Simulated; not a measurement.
# NBa2H, a composed functional with spin-orbit coupling: a self-consistent calculation at fixed positions

Program: an electronic-structure code (development build), plane waves with its own PAW datasets. The cell is strained, with displaced atoms. It was generated, and needn't be a real material.

## Input

Lengths are in Å, energies in eV and positions fractional. Keys for the starting density, mixing and convergence are left out.

```yaml
crystal:
  lattice:
    - [3.930388, -0.025338, -0.00975]
    - [-1.987137, 3.393734, -0.002198]
    - [-0.001914, -2.267898, 6.653265]
  atoms:
    - { symbol: "N", position: [0.5785, 0.031287, 0.527409] }
    - { symbol: Ba, position: [0.234449, 0.482139, 0.734043] }
    - { symbol: Ba, position: [0.804101, 0.497277, 0.253179] }
    - { symbol: H, position: [0.065025, 0.043272, 0.011834] }
kpoints:
  mp_grid: { grid: [3, 3, 2], shift: [0, 0, 0] }
magnetization:
  noncollinear: true
  spin_orbit: true
scf:
  occupations: { method: fermi_dirac }
hamiltonian:
  pseudopotentials: { kind: paw_fr }
  xc:
    exchange: pbe
    correlation: pbe
    exx: { coeff: 0.474, omega: 0.276 }
basis:
  ecutwfc: 420
```

## Result

The hybrid ran on the mesh above. Its free energy and density were then corrected to a 5×6×3 mesh, by adding the change that a PBE run showed between the two meshes.

- Free energy: -12303.8448 eV per cell, -3075.9612 eV per atom (its zero depends on the PAW datasets)
- Valence electrons: 26
- k-points at the start of the run: 10
- Spin: spinor wavefunctions, with every site's spin moment under 0.01 μB

Electrons near each atom are the smooth valence density's integral over a sphere (radii in Å: N 1.02, Ba 1.40, H 0.66). The spheres may overlap, only waves up to 11 Å⁻¹ are summed, and the values aren't ionic charges.

| Atom | Electrons |
|---|---|
| N 1 | 4.71 |
| Ba 2 | 7.49 |
| Ba 3 | 7.38 |
| H 4 | 0.65 |

Long-wave Fourier components of the smooth valence density, as its integral over the cell times exp(-iG·r), in electrons:

| h k l | d, Å | Re | Im |
|---|---|---|---|
| 0 0 1 | 6.648 | -4.89 | 0.81 |
| 1 -1 0 | 3.369 | -4.29 | 1.34 |
| 0 1 -1 | 3.336 | -2.95 | -0.05 |
| 1 0 0 | 3.328 | -0.90 | 1.28 |
| 0 0 2 | 3.324 | -3.53 | -2.07 |
| 1 -1 1 | 3.230 | -3.27 | -0.80 |
| 1 0 -1 | 3.206 | -3.09 | -0.26 |
| 0 1 0 | 3.198 | -3.12 | -1.46 |
| 1 -1 -1 | 2.822 | 10.2 | -1.84 |
| 0 1 -2 | 2.804 | 10.2 | 0.30 |
| 1 0 1 | 2.789 | 9.12 | -2.97 |
| 1 -1 2 | 2.592 | -0.41 | 1.41 |
| 1 0 -2 | 2.587 | -2.84 | 0.40 |
| 0 1 1 | 2.574 | -1.69 | 0.85 |

This state isn't known to be the ground state.
